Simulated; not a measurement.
# F18Pt3Mn3, PBE +U: a self-consistent calculation at fixed positions

Program: an electronic-structure code (development build), plane waves with its own PAW datasets. The cell is a slab in vacuum. It was generated, and needn't be a real material.

## Input

Lengths are in Å, energies in eV and positions fractional. Keys for the starting density, mixing and convergence are left out.

```yaml
crystal:
  lattice:
    - [5.017518, 0.0, 0.0]
    - [-2.537928, -4.345109, 0.0]
    - [0.0, 0.0, 29.87320652]
  atoms:
    - { symbol: F, position: [0.360405, 0.00706, 0.36709206] }
    - { symbol: F, position: [0.671908, 0.665958, 0.51841593] }
    - { symbol: F, position: [0.005864, 0.369781, 0.68092307] }
    - { symbol: F, position: [0.54134, 0.624975, 0.36523475] }
    - { symbol: F, position: [0.886028, 0.309397, 0.52021314] }
    - { symbol: F, position: [0.226288, 0.984412, 0.67903817] }
    - { symbol: F, position: [0.95668, 0.423017, 0.36312126] }
    - { symbol: F, position: [0.315183, 0.098974, 0.51993232] }
    - { symbol: F, position: [0.624593, 0.728473, 0.67697395] }
    - { symbol: F, position: [0.913262, 0.733691, 0.28746031] }
    - { symbol: F, position: [0.266576, 0.413421, 0.4392256] }
    - { symbol: F, position: [0.553218, 0.033658, 0.59701114] }
    - { symbol: F, position: [0.68743, 0.080662, 0.28453591] }
    - { symbol: F, position: [0.028193, 0.761565, 0.44102675] }
    - { symbol: F, position: [0.340454, 0.410996, 0.59813735] }
    - { symbol: F, position: [0.278671, 0.317311, 0.28538131] }
    - { symbol: F, position: [0.600058, 0.944095, 0.44014293] }
    - { symbol: F, position: [0.91094, 0.600793, 0.59715007] }
    - { symbol: Pt, position: [0.285726, 0.715662, 0.40507969] }
    - { symbol: Pt, position: [0.630023, 0.400667, 0.55993097] }
    - { symbol: Pt, position: [0.95852, 0.029118, 0.71546409] }
    - { symbol: Mn, position: [0.652312, 0.393336, 0.32358768], spin: 4.5 }
    - { symbol: Mn, position: [0.976278, 0.046056, 0.48113181], spin: -4.5 }
    - { symbol: Mn, position: [0.28703, 0.658841, 0.63668069], spin: 4.5 }
kpoints:
  mp_grid: { grid: [4, 4, 1], shift: [0.0, 0.0, 0.0] }
magnetization:
  spin_polarized: true
scf:
  occupations: { method: methfessel_paxton, width: 0.1877 }
hamiltonian:
  pseudopotentials: { kind: paw }
  xc: pbe
  hubbard:
    sites: [{ species: Mn, l: d, u_eff: 4.63 }]
    projectors: all-electron-ortho-atomic
efield:
  axis: 3
  dipole_correction: true
  amplitude: -0.19
basis:
  ecutwfc: 420
```

## Result

- Free energy: -63791.8957 eV per cell, -2657.9957 eV per atom (its zero depends on the PAW datasets)
- Energy extrapolated to zero smearing: -63791.9006 eV per cell
- Valence electrons: 225
- k-points at the start of the run: 10
- Spin: collinear

Electrons near each atom are the smooth valence density's integral over a sphere (radii in Å: F 0.96, Pt 1.40, Mn 1.40). The spheres may overlap, only waves up to 11 Å⁻¹ are summed, and the values aren't ionic charges. The spin moments are the program's own, from other spheres that don't overlap.

| Atom | Electrons | Spin moment, μB |
|---|---|---|
| F 1 | 6.90 | 0.00 |
| F 2 | 6.89 | -0.01 |
| F 3 | 6.79 | -0.11 |
| F 4 | 6.75 | 0.01 |
| F 5 | 6.75 | -0.01 |
| F 6 | 6.79 | -0.11 |
| F 7 | 6.75 | 0.00 |
| F 8 | 6.78 | -0.02 |
| F 9 | 6.76 | -0.11 |
| F 10 | 6.54 | -0.27 |
| F 11 | 6.87 | -0.02 |
| F 12 | 6.73 | 0.01 |
| F 13 | 6.48 | -0.39 |
| F 14 | 6.88 | -0.02 |
| F 15 | 6.86 | 0.02 |
| F 16 | 6.49 | -0.39 |
| F 17 | 6.89 | -0.01 |
| F 18 | 7.00 | 0.01 |
| Pt 19 | 18.94 | -0.01 |
| Pt 20 | 18.68 | 0.00 |
| Pt 21 | 17.25 | -0.78 |
| Mn 22 | 14.59 | 3.40 |
| Mn 23 | 14.45 | -4.04 |
| Mn 24 | 14.76 | 3.78 |

Long-wave Fourier components of the smooth valence density, as its integral over the cell times exp(-iG·r), in electrons:

| h k l | d, Å | Re | Im |
|---|---|---|---|
| 0 0 1 | 29.873 | -151 | -0.15 |
| 0 0 2 | 14.937 | 14.6 | 0.47 |
| 0 0 3 | 9.958 | 46.7 | -0.94 |
| 0 0 4 | 7.468 | -12.5 | 1.30 |
| 0 0 5 | 5.975 | -24.0 | -0.29 |
| 0 0 6 | 4.979 | 6.04 | -3.26 |
| 1 -1 0 | 4.358 | 3.18 | -0.17 |
| 0 1 0 | 4.345 | -8.53 | 3.19 |
| 1 0 0 | 4.333 | -0.44 | -0.41 |
| 1 -1 1 | 4.312 | -10.7 | 14.1 |
| 1 -1 -1 | 4.312 | 16.4 | -9.67 |
| 0 1 1 | 4.300 | 8.22 | 7.30 |
| 0 1 -1 | 4.300 | 13.3 | -16.0 |
| 1 0 1 | 4.288 | 11.0 | 18.2 |

This state isn't known to be the ground state.
